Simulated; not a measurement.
# CoSe4RhCu2, PBE with spin-orbit coupling: a self-consistent calculation at fixed positions

Program: an electronic-structure code (development build), plane waves with its own PAW datasets. The cell is a known structure type with other elements put in, then strained and with its atoms displaced. It was generated, and needn't be a real material.

## Input

Lengths are in Å, energies in eV and positions fractional. Keys for the starting density, mixing and convergence are left out.

```yaml
crystal:
  lattice:
    - [0.011058, 5.328239, -0.060076]
    - [5.487691, 0.011058, -0.014443]
    - [2.763792, 2.729615, -5.361503]
  atoms:
    - { symbol: Co, position: [0.002973, 0.00069, 0.005067], spin: 3, spin_axis: [0.00208, 0.99993, -0.01127] }
    - { symbol: Se, position: [0.376702, 0.383516, 0.735985] }
    - { symbol: Se, position: [0.617464, 0.105242, 0.275211] }
    - { symbol: Se, position: [0.888879, 0.881861, 0.760004] }
    - { symbol: Se, position: [0.100717, 0.623943, 0.270918] }
    - { symbol: Rh, position: [0.496413, 0.515132, 0.003473], spin: 1, spin_axis: [0.00208, 0.99993, -0.01127] }
    - { symbol: Cu, position: [0.751373, 0.238594, 0.502125], spin: 1, spin_axis: [0.00208, 0.99993, -0.01127] }
    - { symbol: Cu, position: [0.255868, 0.743107, 0.504431], spin: 1, spin_axis: [0.00208, 0.99993, -0.01127] }
kpoints:
  mp_grid: { grid: [4, 4, 4], shift: [0.0, 0.0, 0.0] }
magnetization:
  noncollinear: true
  spin_orbit: true
scf:
  occupations: { method: fermi_dirac }
hamiltonian:
  pseudopotentials: { kind: paw_fr }
  xc: pbe
basis:
  ecutwfc: 420
```

## Result

- Free energy: -46659.7486 eV per cell, -5832.4686 eV per atom (its zero depends on the PAW datasets)
- Energy extrapolated to zero smearing: -46659.6486 eV per cell
- Valence electrons: 136
- k-points at the start of the run: 64
- Spin: spinor wavefunctions
- Total spin moment of the cell: about (0.1, 0.8, 1.0) μB

Electrons near each atom are the smooth valence density's integral over a sphere (radii in Å: Co 1.39, Se 1.40, Rh 1.40, Cu 1.40). The spheres may overlap, only waves up to 11 Å⁻¹ are summed, and the values aren't ionic charges. The spin moments are the program's own, under a smooth weight round each atom that overlaps its neighbours', so an atom can show some of a neighbour's spin and they needn't add up to the total.

| Atom | Electrons | Spin moment (x, y, z), μB |
|---|---|---|
| Co 1 | 16.81 | 0.06, 0.79, 1.03 |
| Se 2 | 15.27 | 0.00, 0.01, 0.01 |
| Se 3 | 15.28 | 0.00, 0.01, 0.01 |
| Se 4 | 15.32 | 0.00, 0.01, 0.01 |
| Se 5 | 15.31 | 0.00, 0.01, 0.01 |
| Rh 6 | 16.32 | -0.01, -0.12, -0.15 |
| Cu 7 | 18.95 | 0.00, 0.01, 0.01 |
| Cu 8 | 19.04 | 0.00, 0.01, 0.01 |

Long-wave Fourier components of the smooth valence density, as its integral over the cell times exp(-iG·r), in electrons:

| h k l | d, Å | Re | Im |
|---|---|---|---|
| 0 0 1 | 5.323 | -9.14 | 0.12 |
| 0 1 1 | 4.888 | 2.45 | 1.44 |
| 0 1 0 | 4.867 | 2.40 | 2.59 |
| 1 0 1 | 4.808 | 5.10 | -0.02 |
| 1 0 0 | 4.722 | 2.04 | -0.24 |
| 1 1 1 | 3.830 | -5.20 | 0.19 |
| 1 -1 0 | 3.815 | -5.23 | 2.97 |
| 1 1 2 | 3.139 | 49.0 | -46.6 |
| 1 -1 1 | 3.119 | 55.3 | 41.5 |
| 1 -1 -1 | 3.083 | 56.5 | -43.7 |
| 1 1 0 | 3.080 | 51.5 | 43.6 |
| 0 1 2 | 2.987 | 0.07 | 2.56 |
| 1 0 2 | 2.985 | -3.19 | 1.23 |
| 0 1 -1 | 2.973 | 1.73 | 3.13 |

This state isn't known to be the ground state.
